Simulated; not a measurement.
# ZnI2, a composed functional: a self-consistent calculation at fixed positions

Program: an electronic-structure code (development build), plane waves with its own PAW datasets. The system is an isolated atom, molecule or cluster in a periodic box.

## Input

Lengths are in Å, energies in eV and positions fractional. Keys for the starting density, mixing and convergence are left out.

```yaml
crystal:
  lattice:
    - [15.118868, 0.0, 0.0]
    - [0.0, 12.130387, 0.0]
    - [0.0, 0.0, 11.95026]
  atoms:
    - { symbol: Zn, position: [0.500623283, 0.49886675, 0.498796467] }
    - { symbol: I, position: [0.651303685, 0.434602251, 0.441153042] }
    - { symbol: I, position: [0.348696315, 0.565397749, 0.558846958] }
kpoints:
  mp_grid: { grid: [1, 1, 1], shift: [0.0, 0.0, 0.0] }
magnetization:
  spin_polarized: false
scf:
  occupations: { method: fermi_dirac }
  lower_state_search: "off"
hamiltonian:
  pseudopotentials: { kind: paw }
  xc:
    exchange: { pbe: { weight: 1.0, kappa: 0.646, mu: 0.2109 } }
    correlation: lyp
basis:
  ecutwfc: 420
```

## Result

- Free energy: -18308.2661 eV per cell, -6102.7554 eV per atom (its zero depends on the PAW datasets)
- Energy extrapolated to zero smearing: -18308.2661 eV per cell
- Valence electrons: 46
- k-points at the start of the run: 1
- Spin: not polarised

Electrons near each atom are the smooth valence density's integral over a sphere (radii in Å: Zn 1.40, I 1.40). The spheres may overlap, only waves up to 11 Å⁻¹ are summed, and the values aren't ionic charges.

| Atom | Electrons |
|---|---|
| Zn 1 | 11.01 |
| I 2 | 15.05 |
| I 3 | 15.04 |

Long-wave Fourier components of the smooth valence density, as its integral over the cell times exp(-iG·r), in electrons:

| h k l | d, Å | Re | Im |
|---|---|---|---|
| 1 0 0 | 15.119 | -31.0 | 0.04 |
| 0 1 0 | 12.130 | -41.6 | -0.08 |
| 0 0 1 | 11.950 | -42.1 | -0.08 |
| 1 1 0 | 9.461 | 38.8 | 0.04 |
| 1 -1 0 | 9.461 | 18.0 | -0.12 |
| 1 0 1 | 9.375 | 38.0 | 0.04 |
| 1 0 -1 | 9.375 | 19.2 | -0.12 |
| 0 1 1 | 8.513 | 33.6 | 0.16 |
| 0 1 -1 | 8.513 | 42.7 | -0.01 |
| 2 0 0 | 7.559 | 0.92 | -0.08 |
| 1 1 1 | 7.418 | -41.4 | -0.12 |
| 1 1 -1 | 7.418 | -29.9 | 0.04 |
| 1 -1 1 | 7.418 | -27.9 | 0.04 |
| 1 -1 -1 | 7.418 | -6.05 | 0.20 |

This state isn't known to be the ground state.
